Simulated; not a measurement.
# Ge5Mg10, r2SCAN: a self-consistent calculation at fixed positions

Program: an electronic-structure code (development build), plane waves with its own PAW datasets. The cell is a slab in vacuum. It was generated, and needn't be a real material.

## Input

Lengths are in Å, energies in eV and positions fractional. Keys for the starting density, mixing and convergence are left out.

```yaml
crystal:
  lattice:
    - [4.580417, 0.0, 0.0]
    - [-2.108197, -3.926317, 0.0]
    - [0.0, 0.0, 34.72331356]
  atoms:
    - { symbol: Ge, position: [0.293773, 0.714386, 0.32983867] }
    - { symbol: Ge, position: [0.67899, 0.355031, 0.42931751] }
    - { symbol: Ge, position: [0.038172, 0.019428, 0.54170395] }
    - { symbol: Ge, position: [0.39325, 0.713035, 0.64171409] }
    - { symbol: Ge, position: [0.71935, 0.352936, 0.75520769] }
    - { symbol: Mg, position: [0.29683, 0.703713, 0.24479231] }
    - { symbol: Mg, position: [0.687293, 0.373661, 0.35429243] }
    - { symbol: Mg, position: [0.028356, 0.044753, 0.46141481] }
    - { symbol: Mg, position: [0.361902, 0.727944, 0.56817105] }
    - { symbol: Mg, position: [0.703297, 0.345818, 0.67141006] }
    - { symbol: Mg, position: [0.995477, 0.0616, 0.30578689] }
    - { symbol: Mg, position: [0.330866, 0.695093, 0.40973021] }
    - { symbol: Mg, position: [0.686566, 0.35357, 0.51456923] }
    - { symbol: Mg, position: [0.063746, 0.054205, 0.61981721] }
    - { symbol: Mg, position: [0.354826, 0.659468, 0.72384355] }
kpoints:
  mp_grid: { grid: [5, 5, 1], shift: [0.0, 0.5, 0.0] }
magnetization:
  spin_polarized: false
scf:
  occupations: { method: gaussian, width: 0.0125 }
  lower_state_search: "off"
hamiltonian:
  pseudopotentials: { kind: paw }
  xc: r2scan
efield:
  axis: 3
  dipole_correction: true
  amplitude: -0.241
basis:
  ecutwfc: 500
```

## Result

- Free energy: -40778.9498 eV per cell, -2718.5967 eV per atom (its zero depends on the PAW datasets)
- Energy extrapolated to zero smearing: -40778.9493 eV per cell
- Valence electrons: 170
- k-points at the start of the run: 13
- Spin: not polarised

Electrons near each atom are the smooth valence density's integral over a sphere (radii in Å: Ge 1.40, Mg 1.40). The spheres may overlap, only waves up to 11 Å⁻¹ are summed, and the values aren't ionic charges.

| Atom | Electrons |
|---|---|
| Ge 1 | 13.11 |
| Ge 2 | 13.11 |
| Ge 3 | 13.12 |
| Ge 4 | 13.14 |
| Ge 5 | 12.61 |
| Mg 6 | 8.60 |
| Mg 7 | 8.98 |
| Mg 8 | 8.84 |
| Mg 9 | 9.00 |
| Mg 10 | 8.90 |
| Mg 11 | 8.88 |
| Mg 12 | 8.93 |
| Mg 13 | 8.85 |
| Mg 14 | 8.96 |
| Mg 15 | 8.80 |

Long-wave Fourier components of the smooth valence density, as its integral over the cell times exp(-iG·r), in electrons:

| h k l | d, Å | Re | Im |
|---|---|---|---|
| 0 0 1 | 34.723 | -101 | 5.73 |
| 0 0 2 | 17.362 | -8.37 | 1.19 |
| 0 0 3 | 11.574 | 30.2 | -5.41 |
| 0 0 4 | 8.681 | 3.11 | -4.23 |
| 0 0 5 | 6.945 | -6.68 | 8.71 |
| 0 0 6 | 5.787 | -6.74 | 3.93 |
| 0 0 7 | 4.960 | 0.25 | -10.0 |
| 0 0 8 | 4.340 | -2.73 | -10.5 |
| 1 0 0 | 4.035 | -9.37 | -8.26 |
| 1 0 1 | 4.008 | -12.2 | -4.40 |
| 1 0 -1 | 4.008 | 11.8 | 11.9 |
| 1 0 2 | 3.931 | 3.77 | 6.19 |
| 1 0 -2 | 3.931 | 24.4 | 6.73 |
| 0 1 0 | 3.926 | -10.1 | 5.81 |

This state isn't known to be the ground state.
